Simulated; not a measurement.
# Rh3Cd2As4, PBE: a self-consistent calculation at fixed positions

Program: an electronic-structure code (development build), plane waves with its own PAW datasets. The cell is a known structure type with other elements put in, then strained and with its atoms displaced. It was generated, and needn't be a real material.

## Input

Lengths are in Å, energies in eV and positions fractional. Keys for the starting density, mixing and convergence are left out.

```yaml
crystal:
  lattice:
    - [0.02122, 4.11211, -0.00162]
    - [7.506245, -2.016704, -0.047358]
    - [2.477522, 0.015147, -5.928195]
  atoms:
    - { symbol: Rh, position: [0.139389, 0.300592, 0.42834] }
    - { symbol: Rh, position: [0.842363, 0.720548, 0.589319] }
    - { symbol: Rh, position: [0.981287, 0.996392, 0.982803] }
    - { symbol: Cd, position: [0.309504, 0.642675, 0.992205] }
    - { symbol: Cd, position: [0.601946, 0.336394, 0.007649] }
    - { symbol: As, position: [0.17804, 0.407953, 0.81142] }
    - { symbol: As, position: [0.777256, 0.5834, 0.211948] }
    - { symbol: As, position: [0.47641, 0.997153, 0.682826] }
    - { symbol: As, position: [0.492728, 0.019515, 0.308404] }
kpoints:
  mp_grid: { grid: [5, 3, 3], shift: [0.0, 0.5, 0.5] }
magnetization:
  spin_polarized: false
scf:
  occupations: { method: methfessel_paxton, width: 0.141 }
  lower_state_search: "off"
hamiltonian:
  pseudopotentials: { kind: paw }
  xc: pbe
basis:
  ecutwfc: 420
```

## Result

- Free energy: -55135.7038 eV per cell, -6126.1893 eV per atom (its zero depends on the PAW datasets)
- Energy extrapolated to zero smearing: -55135.7062 eV per cell
- Valence electrons: 151
- k-points at the start of the run: 23
- Spin: not polarised

Electrons near each atom are the smooth valence density's integral over a sphere (radii in Å: Rh 1.40, Cd 1.40, As 1.40). The spheres may overlap, only waves up to 11 Å⁻¹ are summed, and the values aren't ionic charges.

| Atom | Electrons |
|---|---|
| Rh 1 | 15.85 |
| Rh 2 | 15.82 |
| Rh 3 | 15.89 |
| Cd 4 | 19.12 |
| Cd 5 | 19.24 |
| As 6 | 14.34 |
| As 7 | 14.11 |
| As 8 | 13.96 |
| As 9 | 14.01 |

Long-wave Fourier components of the smooth valence density, as its integral over the cell times exp(-iG·r), in electrons:

| h k l | d, Å | Re | Im |
|---|---|---|---|
| 0 1 0 | 6.917 | -9.19 | -2.58 |
| 0 0 1 | 5.912 | 22.1 | 2.20 |
| 0 1 1 | 5.739 | -19.7 | 1.40 |
| 1 0 0 | 3.951 | -6.12 | -4.08 |
| 1 -1 0 | 3.932 | 2.14 | -1.60 |
| 0 1 -1 | 3.816 | -10.9 | -3.49 |
| 0 2 1 | 3.678 | 0.12 | -2.75 |
| 1 0 1 | 3.471 | 5.07 | 0.70 |
| 0 2 0 | 3.458 | 12.5 | 0.29 |
| 1 -1 -1 | 3.455 | 12.9 | -0.59 |
| 0 1 2 | 3.210 | 15.2 | -3.80 |
| 1 0 -1 | 3.127 | -18.3 | -8.19 |
| 1 -1 1 | 3.119 | -12.5 | 0.58 |
| 1 1 1 | 3.086 | 42.7 | 10.1 |

This state isn't known to be the ground state.
